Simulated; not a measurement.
# O8S8Sr4C8Hg, a composed functional: a self-consistent calculation at fixed positions

Program: an electronic-structure code (development build), plane waves with its own PAW datasets. The cell is a crystal's, with a point defect. It was generated, and needn't be a real material.

## Input

Lengths are in Å, energies in eV and positions fractional. Keys for the starting density, mixing and convergence are left out.

```yaml
crystal:
  lattice:
    - [4.766699, 3.395739, 8.457599]
    - [5.055601, -3.484439, -0.024006]
    - [5.218426, 3.385708, -8.500335]
  atoms:
    - { symbol: O, position: [0.139293, 0.149057, 0.596468] }
    - { symbol: O, position: [0.64519, 0.162002, 0.094593] }
    - { symbol: O, position: [0.396024, 0.289065, 0.441739] }
    - { symbol: O, position: [0.887366, 0.295156, 0.937178] }
    - { symbol: O, position: [0.363443, 0.860337, 0.921703] }
    - { symbol: O, position: [0.856089, 0.824937, 0.40953] }
    - { symbol: O, position: [0.106166, 0.706525, 0.057547] }
    - { symbol: O, position: [0.596166, 0.71677, 0.560989] }
    - { symbol: S, position: [0.46684, 0.354119, 0.781814] }
    - { symbol: S, position: [0.95561, 0.340106, 0.287009] }
    - { symbol: S, position: [0.237635, 0.736803, 0.420777] }
    - { symbol: S, position: [0.740592, 0.746355, 0.914354] }
    - { symbol: S, position: [0.043174, 0.675644, 0.703168] }
    - { symbol: S, position: [0.528416, 0.638661, 0.204333] }
    - { symbol: S, position: [0.271095, 0.230729, 0.10681] }
    - { symbol: S, position: [0.76446, 0.233194, 0.592306] }
    - { symbol: Sr, position: [0.423947, 0.887143, 0.68661] }
    - { symbol: Sr, position: [0.919987, 0.904251, 0.173589] }
    - { symbol: Sr, position: [0.066605, 0.085931, 0.82029] }
    - { symbol: Sr, position: [0.569347, 0.105661, 0.318111] }
    - { symbol: C, position: [0.06416, 0.274766, 0.473359] }
    - { symbol: C, position: [0.576549, 0.236368, 0.967412] }
    - { symbol: C, position: [0.321691, 0.49677, 0.428719] }
    - { symbol: C, position: [0.82412, 0.502263, 0.916141] }
    - { symbol: C, position: [0.43787, 0.764191, 0.029514] }
    - { symbol: C, position: [0.942291, 0.755419, 0.54388] }
    - { symbol: C, position: [0.180242, 0.520437, 0.074272] }
    - { symbol: C, position: [0.688343, 0.510721, 0.56504] }
    - { symbol: Hg, position: [0.689592, 0.450662, 0.111501] }
kpoints:
  mp_grid: { grid: [2, 3, 2], shift: [0.0, 0.5, 0.5] }
magnetization:
  spin_polarized: false
scf:
  occupations: { method: gaussian, width: 0.0196 }
  lower_state_search: "off"
hamiltonian:
  pseudopotentials: { kind: paw }
  xc: { exchange: { rpw86: 0.3, slater: 0.7 }, correlation: pbe }
total_charge: -2
basis:
  ecutwfc: 420
```

## Result

- Free energy: -40717.1598 eV per cell, -1404.0400 eV per atom (its zero depends on the PAW datasets)
- Energy extrapolated to zero smearing: -40717.1567 eV per cell
- Valence electrons: 190
- k-points at the start of the run: 6
- Spin: not polarised

Electrons near each atom are the smooth valence density's integral over a sphere (radii in Å: O 0.95, S 1.32, Sr 1.40, C 1.06, Hg 1.40). The spheres may overlap, only waves up to 11 Å⁻¹ are summed, and the values aren't ionic charges.

| Atom | Electrons |
|---|---|
| O 1 | 5.90 |
| O 2 | 6.08 |
| O 3 | 5.77 |
| O 4 | 5.87 |
| O 5 | 6.18 |
| O 6 | 5.77 |
| O 7 | 5.97 |
| O 8 | 5.64 |
| S 9 | 5.35 |
| S 10 | 5.42 |
| S 11 | 5.82 |
| S 12 | 5.78 |
| S 13 | 5.77 |
| S 14 | 5.68 |
| S 15 | 5.44 |
| S 16 | 5.59 |
| Sr 17 | 7.98 |
| Sr 18 | 7.99 |
| Sr 19 | 7.99 |
| Sr 20 | 7.99 |
| C 21 | 4.52 |
| C 22 | 4.70 |
| C 23 | 4.63 |
| C 24 | 4.83 |
| C 25 | 5.48 |
| C 26 | 4.54 |
| C 27 | 4.83 |
| C 28 | 4.10 |
| Hg 29 | 19.10 |

Long-wave Fourier components of the smooth valence density, as its integral over the cell times exp(-iG·r), in electrons:

| h k l | d, Å | Re | Im |
|---|---|---|---|
| 0 0 1 | 9.447 | 14.5 | -11.7 |
| 1 0 0 | 9.301 | -7.42 | 18.4 |
| 1 0 -1 | 8.478 | -17.5 | 8.82 |
| 0 1 1 | 5.761 | -16.0 | 8.10 |
| 0 1 0 | 5.722 | -8.90 | -3.85 |
| 1 1 0 | 5.658 | 13.0 | -12.6 |
| 1 0 1 | 5.624 | 12.1 | 19.0 |
| 1 0 -2 | 5.085 | -14.6 | -2.91 |
| 1 1 1 | 5.021 | 33.8 | -15.8 |
| 2 0 -1 | 5.016 | -3.56 | -17.0 |
| 1 -1 -1 | 4.784 | -10.1 | -13.4 |
| 0 0 2 | 4.724 | 20.2 | -18.6 |
| 1 1 -1 | 4.703 | -5.12 | -5.95 |
| 2 0 0 | 4.651 | 4.45 | -8.88 |

This state isn't known to be the ground state.
